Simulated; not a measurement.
# Be2O2S2, a composed functional: a self-consistent calculation at fixed positions

Program: an electronic-structure code (development build), plane waves with its own PAW datasets. The cell is a known structure type with other elements put in, at an estimated volume. It was generated, and needn't be a real material.

## Input

Lengths are in Å, energies in eV and positions fractional. Keys for the starting density, mixing and convergence are left out.

```yaml
crystal:
  lattice:
    - [3.439533, 0.0, 0.0]
    - [0.0, 3.439533, 0.0]
    - [0.0, 0.0, 5.983439]
  atoms:
    - { symbol: Be, position: [0.0, 0.5, 0.2] }
    - { symbol: Be, position: [0.5, 0.0, 0.8] }
    - { symbol: O, position: [0.0, 0.0, 0.0] }
    - { symbol: O, position: [0.5, 0.5, 0.0] }
    - { symbol: S, position: [0.0, 0.5, 0.638] }
    - { symbol: S, position: [0.5, 0.0, 0.362] }
kpoints:
  mp_grid: { grid: [5, 5, 3], shift: [0.0, 0.0, 0.0] }
magnetization:
  spin_polarized: false
scf:
  occupations: { method: fermi_dirac }
  lower_state_search: "off"
hamiltonian:
  pseudopotentials: { kind: paw }
  xc:
    exchange: { pbe: { weight: 1.0, kappa: 0.73, mu: 0.2026 } }
    correlation: pbesol
basis:
  ecutwfc: 420
```

## Result

- Free energy: -3115.7284 eV per cell, -519.2881 eV per atom (its zero depends on the PAW datasets)
- Energy extrapolated to zero smearing: -3115.6355 eV per cell
- Valence electrons: 28
- k-points at the start of the run: 12
- Spin: not polarised

Electrons near each atom are the smooth valence density's integral over a sphere (radii in Å: Be 1.31, O 0.95, S 1.32). The spheres may overlap, only waves up to 11 Å⁻¹ are summed, and the values aren't ionic charges.

| Atom | Electrons |
|---|---|
| Be 1 | 1.56 |
| Be 2 | 1.56 |
| O 3 | 5.45 |
| O 4 | 5.45 |
| S 5 | 5.02 |
| S 6 | 5.02 |

Long-wave Fourier components of the smooth valence density, as its integral over the cell times exp(-iG·r), in electrons:

| h k l | d, Å | Re | Im |
|---|---|---|---|
| 0 0 1 | 5.983 | 5.80 | 0.00 |
| 0 0 2 | 2.992 | 7.45 | 0.00 |
| 0 1 1 | 2.982 | 0.00 | -3.06 |
| 0 1 -1 | 2.982 | 0.00 | 3.06 |
| 1 0 1 | 2.982 | 0.00 | 3.06 |
| 1 0 -1 | 2.982 | 0.00 | -3.06 |
| 1 1 0 | 2.432 | 4.03 | 0.00 |
| 1 -1 0 | 2.432 | 4.03 | 0.00 |
| 0 1 2 | 2.257 | 0.00 | 2.69 |
| 0 1 -2 | 2.257 | 0.00 | -2.69 |
| 1 0 2 | 2.257 | 0.00 | -2.69 |
| 1 0 -2 | 2.257 | 0.00 | 2.69 |
| 1 1 1 | 2.253 | 8.44 | 0.00 |
| 1 1 -1 | 2.253 | 8.44 | 0.00 |

This state isn't known to be the ground state.
